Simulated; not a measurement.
# Ba4Si4Zn4, PBE: a self-consistent calculation at fixed positions

Program: an electronic-structure code (development build), plane waves with its own PAW datasets. The cell is strained, with displaced atoms. It was generated, and needn't be a real material.

## Input

Lengths are in Å, energies in eV and positions fractional. Keys for the starting density, mixing and convergence are left out.

```yaml
crystal:
  lattice:
    - [6.205493, 3.592553, -0.255074]
    - [-2.250201, 3.907273, 0.092637]
    - [1.593912, 3.764464, 9.67438]
  atoms:
    - { symbol: Ba, position: [0.038733, 0.058752, 0.983275] }
    - { symbol: Ba, position: [0.513059, 0.471488, 0.014426] }
    - { symbol: Ba, position: [0.235935, 0.231104, 0.52304] }
    - { symbol: Ba, position: [0.729571, 0.621342, 0.542398] }
    - { symbol: Si, position: [0.057784, 0.414344, 0.236976] }
    - { symbol: Si, position: [0.526455, 0.943078, 0.267478] }
    - { symbol: Si, position: [0.469444, 0.105949, 0.754515] }
    - { symbol: Si, position: [0.950944, 0.659464, 0.752058] }
    - { symbol: Zn, position: [0.259889, 0.597476, 0.754232] }
    - { symbol: Zn, position: [0.839185, 0.110514, 0.748352] }
    - { symbol: Zn, position: [0.250903, 0.853723, 0.271088] }
    - { symbol: Zn, position: [0.693809, 0.388788, 0.257125] }
kpoints:
  mp_grid: { grid: [3, 4, 2], shift: [0.5, 0.0, 0.5] }
magnetization:
  spin_polarized: false
scf:
  occupations: { method: cold, width: 0.1172 }
  lower_state_search: "off"
hamiltonian:
  pseudopotentials: { kind: paw }
  xc: pbe
basis:
  ecutwfc: 420
```

## Result

- Free energy: -39618.6852 eV per cell, -3301.5571 eV per atom (its zero depends on the PAW datasets)
- Energy extrapolated to zero smearing: -39618.6859 eV per cell
- Valence electrons: 104
- k-points at the start of the run: 12
- Spin: not polarised

Electrons near each atom are the smooth valence density's integral over a sphere (radii in Å: Ba 1.40, Si 1.40, Zn 1.40). The spheres may overlap, only waves up to 11 Å⁻¹ are summed, and the values aren't ionic charges.

| Atom | Electrons |
|---|---|
| Ba 1 | 7.42 |
| Ba 2 | 7.41 |
| Ba 3 | 7.43 |
| Ba 4 | 7.42 |
| Si 5 | 3.08 |
| Si 6 | 3.62 |
| Si 7 | 3.21 |
| Si 8 | 3.60 |
| Zn 9 | 11.41 |
| Zn 10 | 11.52 |
| Zn 11 | 11.55 |
| Zn 12 | 11.30 |

Long-wave Fourier components of the smooth valence density, as the integral over the cell of the density times exp(-iG·r), in electrons:

| h k l | d, Å | Re | Im |
|---|---|---|---|
| 0 0 1 | 9.732 | -1.50 | 3.85 |
| 1 0 0 | 6.873 | 0.51 | -3.94 |
| 1 0 1 | 6.573 | 0.16 | 9.79 |
| 1 0 -1 | 4.981 | 0.95 | -10.0 |
| 0 0 2 | 4.866 | -27.3 | -0.54 |
| 1 0 2 | 4.650 | 2.65 | 1.56 |
| 0 1 1 | 4.431 | 3.01 | -0.38 |
| 0 1 0 | 4.350 | -5.05 | -3.76 |
| 1 1 1 | 3.821 | -6.83 | 2.03 |
| 1 -1 0 | 3.806 | -3.22 | -2.00 |
| 0 1 2 | 3.775 | -2.87 | -0.52 |
| 1 -1 -1 | 3.634 | 27.3 | -3.55 |
| 0 1 -1 | 3.631 | 0.17 | -3.03 |
| 2 0 1 | 3.579 | 0.61 | 0.56 |

This state isn't known to be the ground state.
